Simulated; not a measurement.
# Ti4Ni2O10, a composed functional: a self-consistent calculation at fixed positions

Program: an electronic-structure code (development build), plane waves with its own PAW datasets. The cell is a known structure type with other elements put in, at an estimated volume. It was generated, and needn't be a real material.

## Input

Lengths are in Å, energies in eV and positions fractional. Keys for the starting density, mixing and convergence are left out.

```yaml
crystal:
  lattice:
    - [0.0, 4.95006137, 0.0]
    - [4.94794446, -2.47503068, 0.0]
    - [2.56136528, 0.0, -6.4659776]
  atoms:
    - { symbol: Ti, position: [0.631, 0.2594, 0.7804] }
    - { symbol: Ti, position: [0.3716, 0.7406, 0.7196] }
    - { symbol: Ti, position: [0.369, 0.7406, 0.2196] }
    - { symbol: Ti, position: [0.6284, 0.2594, 0.2804] }
    - { symbol: Ni, position: [0.0, 0.0, 0.0] }
    - { symbol: Ni, position: [0.0, 0.0, 0.5] }
    - { symbol: O, position: [0.029, 0.38, 0.344] }
    - { symbol: O, position: [0.649, 0.62, 0.156] }
    - { symbol: O, position: [0.971, 0.62, 0.656] }
    - { symbol: O, position: [0.351, 0.38, 0.844] }
    - { symbol: O, position: [0.261, 0.836, 0.944] }
    - { symbol: O, position: [0.425, 0.164, 0.556] }
    - { symbol: O, position: [0.739, 0.164, 0.056] }
    - { symbol: O, position: [0.575, 0.836, 0.444] }
    - { symbol: O, position: [0.805, 0.0, 0.75] }
    - { symbol: O, position: [0.195, 0.0, 0.25] }
kpoints:
  mp_grid: { grid: [4, 4, 3], shift: [0.0, 0.0, 0.5] }
magnetization:
  spin_polarized: false
scf:
  occupations: { method: fermi_dirac }
  lower_state_search: "off"
hamiltonian:
  pseudopotentials: { kind: paw }
  xc: { exchange: { rpbe: 0.83, rpw86: 0.17 }, correlation: pbe }
basis:
  ecutwfc: 420
```

## Result

- Free energy: -27435.1059 eV per cell, -1714.6941 eV per atom (its zero depends on the PAW datasets)
- Energy extrapolated to zero smearing: -27434.9324 eV per cell
- Valence electrons: 144
- k-points at the start of the run: 17
- Spin: not polarised

Electrons near each atom are the smooth valence density's integral over a sphere (radii in Å: Ti 1.40, Ni 1.38, O 0.95). The spheres may overlap, only waves up to 11 Å⁻¹ are summed, and the values aren't ionic charges.

| Atom | Electrons |
|---|---|
| Ti 1 | 12.08 |
| Ti 2 | 12.08 |
| Ti 3 | 12.08 |
| Ti 4 | 12.08 |
| Ni 5 | 18.26 |
| Ni 6 | 18.26 |
| O 7 | 5.79 |
| O 8 | 5.79 |
| O 9 | 5.79 |
| O 10 | 5.79 |
| O 11 | 5.80 |
| O 12 | 5.80 |
| O 13 | 5.80 |
| O 14 | 5.80 |
| O 15 | 5.73 |
| O 16 | 5.73 |

Long-wave Fourier components of the smooth valence density, as its integral over the cell times exp(-iG·r), in electrons:

| h k l | d, Å | Re | Im |
|---|---|---|---|
| 0 1 0 | 4.600 | 35.2 | 0.00 |
| 1 0 0 | 4.359 | 3.65 | 0.00 |
| 1 -1 0 | 4.359 | 3.65 | 0.00 |
| 1 0 1 | 3.948 | -0.47 | 0.00 |
| 1 -1 -1 | 3.948 | 0.47 | 0.00 |
| 1 0 -1 | 3.353 | -1.58 | 0.00 |
| 1 -1 1 | 3.353 | 1.58 | 0.00 |
| 0 1 2 | 3.272 | 45.6 | 0.00 |
| 0 0 2 | 3.233 | -2.55 | 0.00 |
| 1 0 2 | 2.845 | 36.7 | 0.00 |
| 1 -1 -2 | 2.845 | 36.7 | 0.00 |
| 1 1 1 | 2.733 | -1.76 | 0.00 |
| 1 -2 -1 | 2.733 | 1.76 | 0.00 |
| 1 1 0 | 2.607 | 39.3 | 0.00 |

This state isn't known to be the ground state.
